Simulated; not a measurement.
# CsBr, a composed functional with spin-orbit coupling: a self-consistent calculation at fixed positions

Program: an electronic-structure code (development build), plane waves with its own PAW datasets. The cell is a known structure type with other elements put in, at an estimated volume. It was generated, and needn't be a real material.

## Input

Lengths are in Å, energies in eV and positions fractional. Keys for the starting density, mixing and convergence are left out.

```yaml
crystal:
  lattice:
    - [4.212522, 0.0, 0.0]
    - [0.0, 4.212522, 0.0]
    - [0.0, 0.0, 4.212522]
  atoms:
    - { symbol: Cs, position: [0.0, 0.0, 0.0] }
    - { symbol: Br, position: [0.5, 0.5, 0.5] }
kpoints:
  mp_grid: { grid: [3, 3, 3], shift: [0, 0, 0] }
magnetization:
  noncollinear: true
  spin_orbit: true
scf:
  occupations: { method: fermi_dirac }
hamiltonian:
  pseudopotentials: { kind: paw_fr }
  xc: { exchange: pbesol, correlation: pbesol, exx: { coeff: 0.085 } }
basis:
  ecutwfc: 420
```

## Result

The hybrid ran on the mesh above. Its free energy and density were then corrected to a 4×4×4 mesh, by adding the change that a PBEsol run showed between the two meshes.

- Free energy: -8342.6172 eV per cell, -4171.3086 eV per atom (its zero depends on the PAW datasets)
- Valence electrons: 16
- k-points at the start of the run: 4
- Spin: spinor wavefunctions, with every site's spin moment under 0.01 μB

Electrons near each atom are the smooth valence density's integral over a sphere (radii in Å: Cs 1.40, Br 1.40). The spheres may overlap, only waves up to 11 Å⁻¹ are summed, and the values aren't ionic charges.

| Atom | Electrons |
|---|---|
| Cs 1 | 6.69 |
| Br 2 | 6.09 |

Long-wave Fourier components of the smooth valence density, as its integral over the cell times exp(-iG·r), in electrons:

| h k l | d, Å | Re | Im |
|---|---|---|---|
| 0 0 1 | 4.213 | 0.33 | 0.00 |
| 0 1 0 | 4.213 | 0.33 | 0.00 |
| 1 0 0 | 4.213 | 0.33 | 0.00 |
| 0 1 1 | 2.979 | 5.79 | 0.00 |
| 0 1 -1 | 2.979 | 5.79 | 0.00 |
| 1 0 1 | 2.979 | 5.79 | 0.00 |
| 1 0 -1 | 2.979 | 5.79 | 0.00 |
| 1 1 0 | 2.979 | 5.79 | 0.00 |
| 1 -1 0 | 2.979 | 5.79 | 0.00 |
| 1 1 1 | 2.432 | 0.06 | 0.00 |
| 1 1 -1 | 2.432 | 0.06 | 0.00 |
| 1 -1 1 | 2.432 | 0.06 | 0.00 |
| 1 -1 -1 | 2.432 | 0.06 | 0.00 |
| 0 0 2 | 2.106 | 1.82 | 0.00 |

This state isn't known to be the ground state.
